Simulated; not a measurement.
# AsF3, PBE: a self-consistent calculation at fixed positions

Program: an electronic-structure code (development build), plane waves with its own PAW datasets. The system is an isolated atom, molecule or cluster in a periodic box.

## Input

Lengths are in Å, energies in eV and positions fractional. Keys for the starting density, mixing and convergence are left out.

```yaml
crystal:
  lattice:
    - [12.231566, 0.0, 0.0]
    - [0.0, 11.257339, 0.0]
    - [0.0, 0.0, 12.520581]
  atoms:
    - { symbol: As, position: [0.482189192, 0.499050675, 0.483179532] }
    - { symbol: F, position: [0.441688201, 0.483963459, 0.606160052] }
    - { symbol: F, position: [0.403145821, 0.43803466, 0.393839948] }
    - { symbol: F, position: [0.596854179, 0.56196534, 0.45093183] }
kpoints:
  mp_grid: { grid: [1, 1, 1], shift: [0.0, 0.0, 0.0] }
magnetization:
  spin_polarized: false
scf:
  occupations: { method: gaussian, width: 0.191 }
  lower_state_search: "off"
hamiltonian:
  pseudopotentials: { kind: paw }
  xc: pbe
basis:
  ecutwfc: 420
```

## Result

- Free energy: -7277.1677 eV per cell, -1819.2919 eV per atom (its zero depends on the PAW datasets)
- Energy extrapolated to zero smearing: -7277.1677 eV per cell
- Valence electrons: 36
- k-points at the start of the run: 1
- Spin: not polarised

Electrons near each atom are the smooth valence density's integral over a sphere (radii in Å: As 1.40, F 0.96). The spheres may overlap, only waves up to 11 Å⁻¹ are summed, and the values aren't ionic charges.

| Atom | Electrons |
|---|---|
| As 1 | 16.92 |
| F 2 | 6.82 |
| F 3 | 6.82 |
| F 4 | 6.82 |

Long-wave Fourier components of the smooth valence density, as its integral over the cell times exp(-iG·r), in electrons:

| h k l | d, Å | Re | Im |
|---|---|---|---|
| 0 0 1 | 12.521 | -31.8 | -3.63 |
| 1 0 0 | 12.232 | -32.1 | -4.10 |
| 0 1 0 | 11.257 | -34.0 | -0.77 |
| 1 0 1 | 8.749 | 28.6 | 5.47 |
| 1 0 -1 | 8.749 | 28.3 | 0.14 |
| 0 1 1 | 8.371 | 29.6 | 3.23 |
| 0 1 -1 | 8.371 | 30.4 | -2.92 |
| 1 1 0 | 8.283 | 27.1 | 4.70 |
| 1 -1 0 | 8.283 | 33.7 | 3.28 |
| 1 1 1 | 6.908 | -24.1 | -3.98 |
| 1 1 -1 | 6.908 | -24.3 | -1.96 |
| 1 -1 1 | 6.908 | -30.2 | -6.02 |
| 1 -1 -1 | 6.908 | -29.2 | 0.88 |
| 0 0 2 | 6.260 | 21.3 | 6.63 |

This state isn't known to be the ground state.
